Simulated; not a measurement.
# PtCl4K2, r2SCAN: a self-consistent calculation at fixed positions

Program: an electronic-structure code (development build), plane waves with its own PAW datasets. The cell is strained, with displaced atoms. It was generated, and needn't be a real material.

## Input

Lengths are in Å, energies in eV and positions fractional. Keys for the starting density, mixing and convergence are left out.

```yaml
crystal:
  lattice:
    - [7.041905, 0.033172, -0.001614]
    - [0.033172, 7.135263, 0.025574]
    - [-0.000949, 0.015039, 4.217151]
  atoms:
    - { symbol: Pt, position: [0.492079, 0.491882, 0.510268] }
    - { symbol: Cl, position: [0.740526, 0.269739, 0.512597] }
    - { symbol: Cl, position: [0.721056, 0.735259, 0.516368] }
    - { symbol: Cl, position: [0.256538, 0.743959, 0.514966] }
    - { symbol: Cl, position: [0.275361, 0.252328, 0.503325] }
    - { symbol: K, position: [0.000197, 0.498435, 0.000646] }
    - { symbol: K, position: [0.497532, 0.000754, 0.99515] }
kpoints:
  mp_grid: { grid: [3, 3, 4], shift: [0.5, 0.5, 0.0] }
magnetization:
  spin_polarized: false
scf:
  occupations: { method: fermi_dirac }
  lower_state_search: "off"
hamiltonian:
  pseudopotentials: { kind: paw }
  xc: r2scan
basis:
  ecutwfc: 500
```

## Result

- Free energy: -19966.7390 eV per cell, -2852.3913 eV per atom (its zero depends on the PAW datasets)
- Energy extrapolated to zero smearing: -19966.7390 eV per cell
- Valence electrons: 64
- k-points at the start of the run: 19
- Spin: not polarised

Electrons near each atom are the smooth valence density's integral over a sphere (radii in Å: Pt 1.40, Cl 1.28, K 1.40). The spheres may overlap, only waves up to 11 Å⁻¹ are summed, and the values aren't ionic charges.

| Atom | Electrons |
|---|---|
| Pt 1 | 16.95 |
| Cl 2 | 6.25 |
| Cl 3 | 6.25 |
| Cl 4 | 6.22 |
| Cl 5 | 6.29 |
| K 6 | 7.80 |
| K 7 | 7.81 |

Long-wave Fourier components of the smooth valence density, as its integral over the cell times exp(-iG·r), in electrons:

| h k l | d, Å | Re | Im |
|---|---|---|---|
| 0 1 0 | 7.135 | -18.0 | -0.90 |
| 1 0 0 | 7.042 | -19.0 | -0.97 |
| 1 1 0 | 5.035 | 1.06 | 0.45 |
| 1 -1 0 | 4.989 | 0.88 | -0.96 |
| 0 0 1 | 4.217 | -20.6 | 2.53 |
| 0 1 1 | 3.642 | 13.2 | -0.15 |
| 0 1 -1 | 3.619 | 13.9 | 1.25 |
| 1 0 -1 | 3.619 | 14.5 | 1.69 |
| 1 0 1 | 3.617 | 14.0 | -0.58 |
| 0 2 0 | 3.567 | 6.80 | 1.41 |
| 2 0 0 | 3.521 | 7.16 | 1.06 |
| 1 1 1 | 3.240 | -22.2 | 0.15 |
| 1 -1 -1 | 3.229 | -22.1 | 0.18 |
| 1 1 -1 | 3.226 | -22.2 | -1.42 |

This state isn't known to be the ground state.
